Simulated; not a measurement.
# LuGa2Ag2, a composed functional: a self-consistent calculation at fixed positions

Program: an electronic-structure code (development build), plane waves with its own PAW datasets. The cell is a known structure type with other elements put in, then strained and with its atoms displaced. It was generated, and needn't be a real material.

## Input

Lengths are in Å, energies in eV and positions fractional. Keys for the starting density, mixing and convergence are left out.

```yaml
crystal:
  lattice:
    - [-0.08521, 4.210629, 0.019919]
    - [4.088023, -0.08521, -0.041147]
    - [2.054822, 2.036851, -5.257097]
  atoms:
    - { symbol: Lu, position: [0.986246, 0.002453, 0.985349] }
    - { symbol: Ga, position: [0.377629, 0.381166, 0.204488] }
    - { symbol: Ga, position: [0.593128, 0.595782, 0.783512] }
    - { symbol: Ag, position: [0.749162, 0.240682, 0.509108] }
    - { symbol: Ag, position: [0.238752, 0.737107, 0.502682] }
kpoints:
  mp_grid: { grid: [5, 5, 4], shift: [0.0, 0.0, 0.5] }
magnetization:
  spin_polarized: false
scf:
  occupations: { method: fermi_dirac }
  lower_state_search: "off"
hamiltonian:
  pseudopotentials: { kind: paw }
  xc:
    exchange: { pbe: { weight: 1.0, kappa: 0.543, mu: 0.2357 } }
    correlation: lyp
basis:
  ecutwfc: 420
```

## Result

- Free energy: -37484.8839 eV per cell, -7496.9768 eV per atom (its zero depends on the PAW datasets)
- Energy extrapolated to zero smearing: -37484.8504 eV per cell
- Valence electrons: 89
- k-points at the start of the run: 50
- Spin: not polarised

Electrons near each atom are the smooth valence density's integral over a sphere (radii in Å: Lu 1.40, Ga 1.40, Ag 1.40). The spheres may overlap, only waves up to 11 Å⁻¹ are summed, and the values aren't ionic charges.

| Atom | Electrons |
|---|---|
| Lu 1 | 22.85 |
| Ga 2 | 12.47 |
| Ga 3 | 12.58 |
| Ag 4 | 18.35 |
| Ag 5 | 18.37 |

Long-wave Fourier components of the smooth valence density, as its integral over the cell times exp(-iG·r), in electrons:

| h k l | d, Å | Re | Im |
|---|---|---|---|
| 0 0 1 | 5.245 | -5.76 | 3.42 |
| 1 0 0 | 3.918 | 4.35 | 0.24 |
| 1 0 1 | 3.893 | 1.25 | 1.34 |
| 0 1 1 | 3.832 | 3.95 | -0.29 |
| 0 1 0 | 3.781 | 3.00 | -1.48 |
| 1 -1 0 | 2.993 | 10.0 | 2.90 |
| 1 1 1 | 2.873 | 9.49 | 4.56 |
| 1 0 -1 | 2.701 | 22.9 | 0.27 |
| 0 1 2 | 2.683 | 21.1 | 3.67 |
| 1 0 2 | 2.678 | 23.5 | 5.31 |
| 0 1 -1 | 2.631 | 22.4 | -1.48 |
| 1 -1 -1 | 2.623 | 42.5 | 0.19 |
| 0 0 2 | 2.623 | 23.3 | 0.10 |
| 1 -1 1 | 2.576 | 41.5 | 1.70 |

This state isn't known to be the ground state.
